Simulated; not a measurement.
# SeNd, r2SCAN with spin-orbit coupling: a self-consistent calculation at fixed positions

Program: an electronic-structure code (development build), plane waves with its own PAW datasets. The cell is a known structure type with other elements put in, at an estimated volume. It was generated, and needn't be a real material.

## Input

Lengths are in Å, energies in eV and positions fractional. Keys for the starting density, mixing and convergence are left out.

```yaml
crystal:
  lattice:
    - [0.0, 2.878884, 2.878884]
    - [2.878884, 0.0, 2.878884]
    - [2.878884, 2.878884, 0.0]
  atoms:
    - { symbol: Se, position: [0.5, 0.5, 0.5] }
    - { symbol: Nd, position: [0.0, 0.0, 0.0], spin: 3, spin_axis: [0.0, 0.70711, 0.70711] }
kpoints:
  mp_grid: { grid: [5, 5, 5], shift: [0.0, 0.0, 0.0] }
magnetization:
  noncollinear: true
  spin_orbit: true
scf:
  occupations: { method: gaussian, width: 0.0227 }
hamiltonian:
  pseudopotentials: { kind: paw_fr }
  xc: r2scan
basis:
  ecutwfc: 500
```

## Result

- Free energy: -12808.4745 eV per cell, -6404.2373 eV per atom (its zero depends on the PAW datasets)
- Energy extrapolated to zero smearing: -12808.4740 eV per cell
- Valence electrons: 30
- k-points at the start of the run: 27
- Spin: spinor wavefunctions
- Total spin moment of the cell: about (0.0, 2.5, 2.5) μB

Electrons near each atom are the smooth valence density's integral over a sphere (radii in Å: Se 1.40, Nd 1.40). The spheres may overlap, only waves up to 11 Å⁻¹ are summed, and the values aren't ionic charges. The spin moments are the program's own, under a smooth weight round each atom that overlaps its neighbours', so an atom can show some of a neighbour's spin and they needn't add up to the total.

| Atom | Electrons | Spin moment (x, y, z), μB |
|---|---|---|
| Se 1 | 15.35 | 0.00, -0.01, -0.01 |
| Nd 2 | 11.65 | 0.00, 2.25, 2.25 |

Long-wave Fourier components of the smooth valence density, as its integral over the cell times exp(-iG·r), in electrons:

| h k l | d, Å | Re | Im |
|---|---|---|---|
| 0 0 1 | 3.324 | -4.21 | 0.00 |
| 0 1 0 | 3.324 | -4.21 | 0.00 |
| 1 0 0 | 3.324 | -4.21 | 0.00 |
| 1 1 1 | 3.324 | -4.21 | 0.00 |
| 0 1 1 | 2.879 | 17.0 | 0.00 |
| 1 0 1 | 2.879 | 17.0 | 0.00 |
| 1 1 0 | 2.879 | 17.0 | 0.00 |
| 0 1 -1 | 2.036 | 11.3 | 0.00 |
| 1 0 -1 | 2.036 | 11.3 | 0.00 |
| 1 1 2 | 2.036 | 11.3 | 0.00 |
| 1 2 1 | 2.036 | 11.3 | 0.00 |
| 1 -1 0 | 2.036 | 11.3 | 0.00 |
| 2 1 1 | 2.036 | 11.3 | 0.00 |
| 0 1 2 | 1.736 | -4.48 | 0.00 |

A later search on this cell and these settings reached a lower state, so the state above isn't the ground state. An open f shell has many self-consistent states, and a run often ends in a higher one.
